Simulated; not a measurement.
# Ba2Mn2As2F2, r2SCAN +U: a self-consistent calculation at fixed positions

Program: an electronic-structure code (development build), plane waves with its own PAW datasets. The cell is a slab in vacuum. It was generated, and needn't be a real material.

## Input

Lengths are in Å, energies in eV and positions fractional. Keys for the starting density, mixing and convergence are left out.

```yaml
crystal:
  lattice:
    - [9.546752, 0.0, 0.0]
    - [-0.168087, -4.362581, 0.0]
    - [0.0, 0.0, 19.31271809]
  atoms:
    - { symbol: Ba, position: [0.335972, 0.26663, 0.44362104] }
    - { symbol: Ba, position: [0.649933, 0.715476, 0.55987552] }
    - { symbol: Mn, position: [0.003909, 0.717728, 0.44031647] }
    - { symbol: Mn, position: [0.997172, 0.171258, 0.55057284] }
    - { symbol: As, position: [0.141616, 0.669563, 0.55065767] }
    - { symbol: As, position: [0.855522, 0.233431, 0.4515728] }
    - { symbol: F, position: [0.478553, 0.716863, 0.44012448] }
    - { symbol: F, position: [0.523959, 0.228153, 0.54821608] }
kpoints:
  mp_grid: { grid: [2, 4, 1], shift: [0.5, 0.0, 0.0] }
magnetization:
  spin_polarized: true
scf:
  occupations: { method: fermi_dirac, width: 0.0997 }
hamiltonian:
  pseudopotentials: { kind: paw }
  xc: r2scan
  hubbard: { projectors: atomic, sites: [{ species: Mn, l: d, u_eff: 6.92 }] }
efield:
  axis: 3
  dipole_correction: true
  amplitude: 0.263
basis:
  ecutwfc: 500
```

## Result

- Free energy: -31089.1761 eV per cell, -3886.1470 eV per atom (its zero depends on the PAW datasets)
- Energy extrapolated to zero smearing: -31089.1309 eV per cell
- Valence electrons: 94
- k-points at the start of the run: 4
- Spin: collinear
- Total spin moment of the cell: about 10.0 μB

Electrons near each atom are the smooth valence density's integral over a sphere (radii in Å: Ba 1.40, Mn 1.40, As 1.40, F 0.96). The spheres may overlap, only waves up to 11 Å⁻¹ are summed, and the values aren't ionic charges. The spin moments are the program's own, from other spheres that don't overlap.

| Atom | Electrons | Spin moment, μB |
|---|---|---|
| Ba 1 | 7.35 | 0.01 |
| Ba 2 | 7.33 | 0.01 |
| Mn 3 | 13.89 | 4.54 |
| Mn 4 | 14.00 | 4.37 |
| As 5 | 14.15 | -0.21 |
| As 6 | 14.19 | -0.18 |
| F 7 | 6.72 | 0.00 |
| F 8 | 6.74 | 0.00 |

Long-wave Fourier components of the smooth valence density, as the integral over the cell of the density times exp(-iG·r), in electrons:

| h k l | d, Å | Re | Im |
|---|---|---|---|
| 0 0 1 | 19.313 | -87.4 | -1.00 |
| 0 0 2 | 9.656 | 69.3 | 1.55 |
| 1 0 0 | 9.540 | 23.4 | -0.30 |
| 1 0 1 | 8.553 | -20.7 | -0.16 |
| 1 0 -1 | 8.553 | -23.3 | 0.60 |
| 1 0 2 | 6.786 | 15.3 | 0.55 |
| 1 0 -2 | 6.786 | 21.0 | -0.60 |
| 0 0 3 | 6.438 | -44.1 | -1.42 |
| 1 0 3 | 5.336 | -7.86 | -0.73 |
| 1 0 -3 | 5.336 | -17.2 | 0.30 |
| 0 0 4 | 4.828 | 17.0 | 0.61 |
| 2 0 0 | 4.770 | 27.0 | -0.90 |
| 2 0 1 | 4.631 | -13.1 | 0.05 |
| 2 0 -1 | 4.631 | -37.4 | 1.48 |

This state isn't known to be the ground state.
